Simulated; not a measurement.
# Fe2TiSn, HSE06: a self-consistent calculation at fixed positions

Program: an electronic-structure code (development build), plane waves with its own PAW datasets. The cell matches entry 1523643 of the Crystallography Open Database, at 1.008 times its volume per atom.

## Input

Lengths are in Å, energies in eV and positions fractional. Keys for the starting density, mixing and convergence are left out.

```yaml
crystal:
  lattice:
    - [0.0, 3.04181, 3.04181]
    - [3.04181, 0.0, 3.04181]
    - [3.04181, 3.04181, 0.0]
  atoms:
    - { symbol: Fe, position: [0.25, 0.25, 0.25], spin: 4.0 }
    - { symbol: Fe, position: [0.75, 0.75, 0.75], spin: -4.0 }
    - { symbol: Ti, position: [0.5, 0.5, 0.5], spin: 1.0 }
    - { symbol: Sn, position: [0.0, 0.0, 0.0] }
kpoints:
  mp_grid: { grid: [5, 5, 5], shift: [0, 0, 0] }
magnetization:
  spin_polarized: true
scf:
  occupations: { method: cold, width: 0.2261 }
hamiltonian:
  pseudopotentials: { kind: paw }
  xc: hse06
basis:
  ecutwfc: 420
```

## Result

- Free energy: -17485.8275 eV per cell, -4371.4569 eV per atom (its zero depends on the PAW datasets)
- Energy extrapolated to zero smearing: -17485.8311 eV per cell
- Valence electrons: 58
- k-points at the start of the run: 10
- Spin: collinear
- Total spin moment of the cell: about -4.1 μB

Electrons near each atom are the smooth valence density's integral over a sphere (radii in Å: Fe 1.40, Ti 1.40, Sn 1.40). The spheres may overlap, only waves up to 11 Å⁻¹ are summed, and the values aren't ionic charges. The spin moments are the program's own, from other spheres that don't overlap.

| Atom | Electrons | Spin moment, μB |
|---|---|---|
| Fe 1 | 15.83 | -2.83 |
| Fe 2 | 15.83 | -2.83 |
| Ti 3 | 11.16 | 1.05 |
| Sn 4 | 12.74 | 0.01 |

Long-wave Fourier components of the smooth valence density, as its integral over the cell times exp(-iG·r), in electrons:

| h k l | d, Å | Re | Im |
|---|---|---|---|
| 0 0 1 | 3.512 | 1.07 | 0.00 |
| 0 1 0 | 3.512 | 1.06 | 0.00 |
| 1 0 0 | 3.512 | 1.06 | 0.00 |
| 1 1 1 | 3.512 | 1.06 | 0.00 |
| 0 1 1 | 3.042 | -7.42 | 0.00 |
| 1 0 1 | 3.042 | -7.42 | 0.00 |
| 1 1 0 | 3.042 | -7.42 | 0.00 |
| 0 1 -1 | 2.151 | 28.8 | 0.00 |
| 1 0 -1 | 2.151 | 28.8 | 0.00 |
| 1 1 2 | 2.151 | 28.8 | 0.00 |
| 1 2 1 | 2.151 | 28.9 | 0.00 |
| 1 -1 0 | 2.151 | 28.9 | 0.00 |
| 2 1 1 | 2.151 | 28.9 | 0.00 |
| 0 1 2 | 1.834 | 0.35 | 0.00 |

This state isn't known to be the ground state.
